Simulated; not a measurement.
# BaSnAg2S4, PBE: a self-consistent calculation at fixed positions

Program: an electronic-structure code (development build), plane waves with its own PAW datasets. The cell is strained, with displaced atoms. It was generated, and needn't be a real material.

## Input

Lengths are in Å, energies in eV and positions fractional. Keys for the starting density, mixing and convergence are left out.

```yaml
crystal:
  lattice:
    - [-3.295657, 3.860493, 3.708471]
    - [3.260338, -3.670754, 3.447043]
    - [3.43252, 3.790924, -3.483769]
  atoms:
    - { symbol: Ba, position: [0.011835, 0.02215, 0.975382] }
    - { symbol: Sn, position: [0.554951, 0.984974, 0.49782] }
    - { symbol: Ag, position: [0.200472, 0.473331, 0.712861] }
    - { symbol: Ag, position: [0.770033, 0.522213, 0.319217] }
    - { symbol: S, position: [0.548138, 0.364317, 0.506977] }
    - { symbol: S, position: [0.855283, 0.002199, 0.45187] }
    - { symbol: S, position: [0.47073, 0.94991, 0.878734] }
    - { symbol: S, position: [0.091912, 0.589064, 0.140987] }
kpoints:
  mp_grid: { grid: [4, 4, 4], shift: [0.5, 0.5, 0.5] }
magnetization:
  spin_polarized: false
scf:
  occupations: { method: cold, width: 0.068 }
  lower_state_search: "off"
hamiltonian:
  pseudopotentials: { kind: paw }
  xc: pbe
basis:
  ecutwfc: 420
```

## Result

- Free energy: -30765.3999 eV per cell, -3845.6750 eV per atom (its zero depends on the PAW datasets)
- Energy extrapolated to zero smearing: -30765.3999 eV per cell
- Valence electrons: 86
- k-points at the start of the run: 32
- Spin: not polarised

Electrons near each atom are the smooth valence density's integral over a sphere (radii in Å: Ba 1.40, Sn 1.40, Ag 1.40, S 1.32). The spheres may overlap, only waves up to 11 Å⁻¹ are summed, and the values aren't ionic charges.

| Atom | Electrons |
|---|---|
| Ba 1 | 7.39 |
| Sn 2 | 12.85 |
| Ag 3 | 18.06 |
| Ag 4 | 18.22 |
| S 5 | 5.58 |
| S 6 | 5.95 |
| S 7 | 5.32 |
| S 8 | 5.31 |

Long-wave Fourier components of the smooth valence density, as the integral over the cell of the density times exp(-iG·r), in electrons:

| h k l | d, Å | Re | Im |
|---|---|---|---|
| 1 0 0 | 5.371 | 0.93 | 5.64 |
| 0 0 1 | 5.125 | -18.0 | 0.42 |
| 0 1 -1 | 5.079 | -0.67 | -0.57 |
| 1 -1 0 | 4.944 | -10.2 | 5.03 |
| 1 0 -1 | 4.913 | -13.7 | -11.3 |
| 0 1 0 | 4.855 | -12.7 | 0.04 |
| 1 -1 1 | 3.820 | -21.0 | -1.56 |
| 1 1 -1 | 3.573 | 28.3 | -0.37 |
| 1 -1 -1 | 3.345 | 29.8 | 1.48 |
| 1 0 1 | 3.100 | 33.8 | -11.3 |
| 2 -1 0 | 3.033 | 32.7 | 5.42 |
| 0 1 -2 | 2.998 | 33.3 | -4.85 |
| 1 1 0 | 2.971 | -13.1 | 5.08 |
| 2 0 -1 | 2.960 | -2.68 | 0.31 |

This state isn't known to be the ground state.
